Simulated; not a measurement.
# YZn2, r2SCAN: a self-consistent calculation at fixed positions

Program: an electronic-structure code (development build), plane waves with its own PAW datasets. The cell is a known structure type with other elements put in, then strained and with its atoms displaced. It was generated, and needn't be a real material.

## Input

Lengths are in Å, energies in eV and positions fractional. Keys for the starting density, mixing and convergence are left out.

```yaml
crystal:
  lattice:
    - [4.260859, 0.015614, -0.009935]
    - [-2.116908, 3.668087, 0.042343]
    - [-0.007364, 0.031986, 3.1658]
  atoms:
    - { symbol: "Y", position: [0.025165, 0.021083, 0.991947] }
    - { symbol: Zn, position: [0.330332, 0.704563, 0.470418] }
    - { symbol: Zn, position: [0.633617, 0.348941, 0.537598] }
kpoints:
  mp_grid: { grid: [5, 5, 6], shift: [0.5, 0.0, 0.5] }
magnetization:
  spin_polarized: false
scf:
  occupations: { method: methfessel_paxton, width: 0.158 }
  lower_state_search: "off"
hamiltonian:
  pseudopotentials: { kind: paw }
  xc: r2scan
basis:
  ecutwfc: 500
```

## Result

- Free energy: -10511.5736 eV per cell, -3503.8579 eV per atom (its zero depends on the PAW datasets)
- Energy extrapolated to zero smearing: -10511.5735 eV per cell
- Valence electrons: 35
- k-points at the start of the run: 75
- Spin: not polarised

Electrons near each atom are the smooth valence density's integral over a sphere (radii in Å: Y 1.40, Zn 1.40). The spheres may overlap, only waves up to 11 Å⁻¹ are summed, and the values aren't ionic charges.

| Atom | Electrons |
|---|---|
| Y 1 | 9.08 |
| Zn 2 | 11.74 |
| Zn 3 | 11.75 |

Long-wave Fourier components of the smooth valence density, as its integral over the cell times exp(-iG·r), in electrons:

| h k l | d, Å | Re | Im |
|---|---|---|---|
| 1 0 0 | 3.698 | -4.40 | -2.29 |
| 0 1 0 | 3.675 | -1.68 | 0.52 |
| 1 -1 0 | 3.674 | -2.16 | -2.69 |
| 0 0 1 | 3.165 | -11.5 | 0.72 |
| 0 1 1 | 2.423 | 12.9 | -2.08 |
| 1 -1 -1 | 2.415 | 7.90 | 1.00 |
| 1 0 1 | 2.412 | 9.71 | 0.13 |
| 1 0 -1 | 2.397 | 14.5 | 0.73 |
| 1 -1 1 | 2.381 | 13.0 | 2.55 |
| 0 1 -1 | 2.375 | 7.22 | -1.20 |
| 1 1 0 | 2.131 | 16.1 | -1.63 |
| 2 -1 0 | 2.130 | 15.3 | 4.49 |
| 1 -2 0 | 2.117 | 15.0 | 6.06 |
| 2 0 0 | 1.849 | -1.46 | -1.59 |

This state isn't known to be the ground state.
